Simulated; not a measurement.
# TbO4BrBi2Hg, r2SCAN: a self-consistent calculation at fixed positions

Program: an electronic-structure code (development build), plane waves with its own PAW datasets. The cell is a crystal's, with a point defect. It was generated, and needn't be a real material.

## Input

Lengths are in Å, energies in eV and positions fractional. Keys for the starting density, mixing and convergence are left out.

```yaml
crystal:
  lattice:
    - [4.157283, -0.016924, 0.035011]
    - [-0.016924, 4.117521, 0.016129]
    - [0.082627, 0.038066, 9.76799]
  atoms:
    - { symbol: Tb, position: [0.994149, 0.001358, 0.002576] }
    - { symbol: O, position: [0.529917, 0.008623, 0.838739] }
    - { symbol: O, position: [0.994646, 0.488622, 0.864158] }
    - { symbol: O, position: [0.543843, 0.014842, 0.116665] }
    - { symbol: O, position: [0.012734, 0.499755, 0.150392] }
    - { symbol: Br, position: [0.049101, 0.965104, 0.498618] }
    - { symbol: Bi, position: [0.465456, 0.504588, 0.691592] }
    - { symbol: Bi, position: [0.574347, 0.52883, 0.25457] }
    - { symbol: Hg, position: [0.834336, 0.510285, 0.517306] }
kpoints:
  mp_grid: { grid: [4, 5, 2], shift: [0.0, 0.0, 0.0] }
magnetization:
  spin_polarized: false
scf:
  occupations: { method: cold, width: 0.1699 }
hamiltonian:
  pseudopotentials: { kind: paw }
  xc: r2scan
basis:
  ecutwfc: 500
```

## Result

- Free energy: -53662.8693 eV per cell, -5962.5410 eV per atom (its zero depends on the PAW datasets)
- Energy extrapolated to zero smearing: -53662.8730 eV per cell
- Valence electrons: 100
- k-points at the start of the run: 22
- Spin: not polarised

Electrons near each atom are the smooth valence density's integral over a sphere (radii in Å: Tb 1.40, O 0.95, Br 1.40, Bi 1.40, Hg 1.40). The spheres may overlap, only waves up to 11 Å⁻¹ are summed, and the values aren't ionic charges.

| Atom | Electrons |
|---|---|
| Tb 1 | 16.67 |
| O 2 | 5.49 |
| O 3 | 5.51 |
| O 4 | 5.63 |
| O 5 | 5.66 |
| Br 6 | 6.89 |
| Bi 7 | 12.88 |
| Bi 8 | 12.73 |
| Hg 9 | 19.58 |

Long-wave Fourier components of the smooth valence density, as its integral over the cell times exp(-iG·r), in electrons:

| h k l | d, Å | Re | Im |
|---|---|---|---|
| 0 0 1 | 9.767 | 2.11 | 1.63 |
| 0 0 2 | 4.883 | 12.2 | -11.0 |
| 1 0 0 | 4.157 | 7.10 | 17.0 |
| 0 1 0 | 4.117 | -17.3 | 2.74 |
| 1 0 1 | 3.848 | 10.7 | -9.76 |
| 0 1 1 | 3.805 | 29.6 | -2.94 |
| 1 0 -1 | 3.802 | 1.60 | -8.06 |
| 0 1 -1 | 3.783 | 26.5 | -2.64 |
| 0 0 3 | 3.256 | -11.4 | 6.01 |
| 1 0 2 | 3.192 | 35.3 | 11.9 |
| 0 1 2 | 3.160 | 17.4 | 6.68 |
| 1 0 -2 | 3.139 | 32.8 | 4.25 |
| 0 1 -2 | 3.136 | 16.6 | -6.97 |
| 1 -1 0 | 2.937 | 5.34 | -10.2 |

This state isn't known to be the ground state.
